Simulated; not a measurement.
# LuNaS2, PBE: a self-consistent calculation at fixed positions

Program: an electronic-structure code (development build), plane waves with its own PAW datasets. The cell is strained, with displaced atoms. It was generated, and needn't be a real material.

## Input

Lengths are in Å, energies in eV and positions fractional. Keys for the starting density, mixing and convergence are left out.

```yaml
crystal:
  lattice:
    - [3.902385, 0.015887, 0.025636]
    - [-1.937434, 3.277662, -0.004519]
    - [0.034423, -2.174105, 6.537722]
  atoms:
    - { symbol: Lu, position: [0.501383, 0.999459, 0.506324] }
    - { symbol: Na, position: [0.990968, 0.993198, 0.994378] }
    - { symbol: S, position: [0.247677, 0.484604, 0.727202] }
    - { symbol: S, position: [0.753451, 0.527435, 0.28383] }
kpoints:
  mp_grid: { grid: [5, 6, 3], shift: [0.0, 0.5, 0.0] }
magnetization:
  spin_polarized: false
scf:
  occupations: { method: methfessel_paxton, width: 0.0412 }
  lower_state_search: "off"
hamiltonian:
  pseudopotentials: { kind: paw }
  xc: pbe
basis:
  ecutwfc: 420
```

## Result

- Free energy: -18030.1909 eV per cell, -4507.5477 eV per atom (its zero depends on the PAW datasets)
- Energy extrapolated to zero smearing: -18030.1909 eV per cell
- Valence electrons: 46
- k-points at the start of the run: 45
- Spin: not polarised

Electrons near each atom are the smooth valence density's integral over a sphere (radii in Å: Lu 1.40, Na 1.40, S 1.32). The spheres may overlap, only waves up to 11 Å⁻¹ are summed, and the values aren't ionic charges.

| Atom | Electrons |
|---|---|
| Lu 1 | 22.95 |
| Na 2 | 8.29 |
| S 3 | 5.48 |
| S 4 | 5.46 |

Long-wave Fourier components of the smooth valence density, as its integral over the cell times exp(-iG·r), in electrons:

| h k l | d, Å | Re | Im |
|---|---|---|---|
| 0 0 1 | 6.543 | -16.2 | 1.24 |
| 1 0 0 | 3.326 | -11.1 | 0.55 |
| 1 -1 0 | 3.291 | -10.4 | 0.35 |
| 0 0 2 | 3.271 | 19.0 | -0.54 |
| 0 1 -1 | 3.238 | -10.7 | -0.72 |
| 1 -1 1 | 3.173 | 18.6 | -0.58 |
| 1 0 -1 | 3.171 | 18.7 | 0.51 |
| 0 1 0 | 3.120 | 18.6 | 0.57 |
| 1 0 1 | 2.795 | 27.5 | -0.38 |
| 1 -1 -1 | 2.752 | 27.1 | 0.62 |
| 0 1 -2 | 2.724 | 26.8 | 1.30 |
| 1 -1 2 | 2.556 | -8.32 | 1.91 |
| 1 0 -2 | 2.538 | -7.92 | -1.09 |
| 0 1 1 | 2.526 | -8.05 | 0.95 |

This state isn't known to be the ground state.
